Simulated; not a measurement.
# Cl4Hg2S4, a composed functional: a self-consistent calculation at fixed positions

Program: an electronic-structure code (development build), plane waves with its own PAW datasets. The cell is a known structure type with other elements put in, at an estimated volume, with no exact symmetry. It was generated, and needn't be a real material.

## Input

Lengths are in Å, energies in eV and positions fractional. Keys for the starting density, mixing and convergence are left out.

```yaml
crystal:
  lattice:
    - [6.36244354, -0.00711851, -0.19239324]
    - [3.18750873, -5.71225568, -0.05180373]
    - [2.62886103, 0.04727269, -6.19144335]
  atoms:
    - { symbol: Cl, position: [0.431336, 0.592486, 0.233152] }
    - { symbol: Cl, position: [0.994373, 0.578727, 0.763977] }
    - { symbol: Cl, position: [0.556443, 0.416583, 0.778497] }
    - { symbol: Cl, position: [0.029816, 0.408037, 0.221274] }
    - { symbol: Hg, position: [0.136937, 0.748691, 0.996275] }
    - { symbol: Hg, position: [0.881022, 0.257378, 0.993621] }
    - { symbol: S, position: [0.858197, 0.013258, 0.326064] }
    - { symbol: S, position: [0.151208, 0.998266, 0.677601] }
    - { symbol: S, position: [0.653661, 0.979935, 0.152581] }
    - { symbol: S, position: [0.354532, 0.011478, 0.859433] }
kpoints:
  mp_grid: { grid: [4, 3, 3], shift: [0.0, 0.5, 0.0] }
magnetization:
  spin_polarized: false
scf:
  occupations: { method: fermi_dirac }
  lower_state_search: "off"
hamiltonian:
  pseudopotentials: { kind: paw }
  xc:
    exchange: { pbe: { weight: 1.0, kappa: 0.562, mu: 0.2445 } }
    correlation: lda
basis:
  ecutwfc: 420
```

## Result

- Free energy: -35941.6903 eV per cell, -3594.1690 eV per atom (its zero depends on the PAW datasets)
- Energy extrapolated to zero smearing: -35941.5011 eV per cell
- Valence electrons: 92
- k-points at the start of the run: 19
- Spin: not polarised

Electrons near each atom are the smooth valence density's integral over a sphere (radii in Å: Cl 1.28, Hg 1.40, S 1.32). The spheres may overlap, only waves up to 11 Å⁻¹ are summed, and the values aren't ionic charges.

| Atom | Electrons |
|---|---|
| Cl 1 | 6.20 |
| Cl 2 | 6.21 |
| Cl 3 | 6.23 |
| Cl 4 | 6.20 |
| Hg 5 | 18.82 |
| Hg 6 | 18.80 |
| S 7 | 5.24 |
| S 8 | 5.32 |
| S 9 | 5.20 |
| S 10 | 5.27 |

Long-wave Fourier components of the smooth valence density, as its integral over the cell times exp(-iG·r), in electrons:

| h k l | d, Å | Re | Im |
|---|---|---|---|
| 0 0 1 | 6.109 | 39.7 | 0.95 |
| 0 1 0 | 5.708 | -2.40 | -0.20 |
| 1 1 0 | 5.175 | 23.9 | -1.67 |
| 1 0 0 | 5.140 | 23.9 | -2.55 |
| 1 0 1 | 4.970 | 23.6 | -0.88 |
| 1 1 1 | 4.945 | 22.3 | -1.41 |
| 0 1 -1 | 4.205 | -2.53 | 0.33 |
| 0 1 1 | 4.138 | -1.14 | -0.69 |
| 1 1 -1 | 3.383 | 11.9 | -2.00 |
| 1 0 -1 | 3.356 | 11.2 | -1.75 |
| 1 0 2 | 3.215 | 16.0 | -0.45 |
| 1 1 2 | 3.194 | 16.4 | 0.73 |
| 1 2 0 | 3.191 | -20.6 | 1.46 |
| 2 1 1 | 3.177 | 20.1 | -2.71 |

This state isn't known to be the ground state.
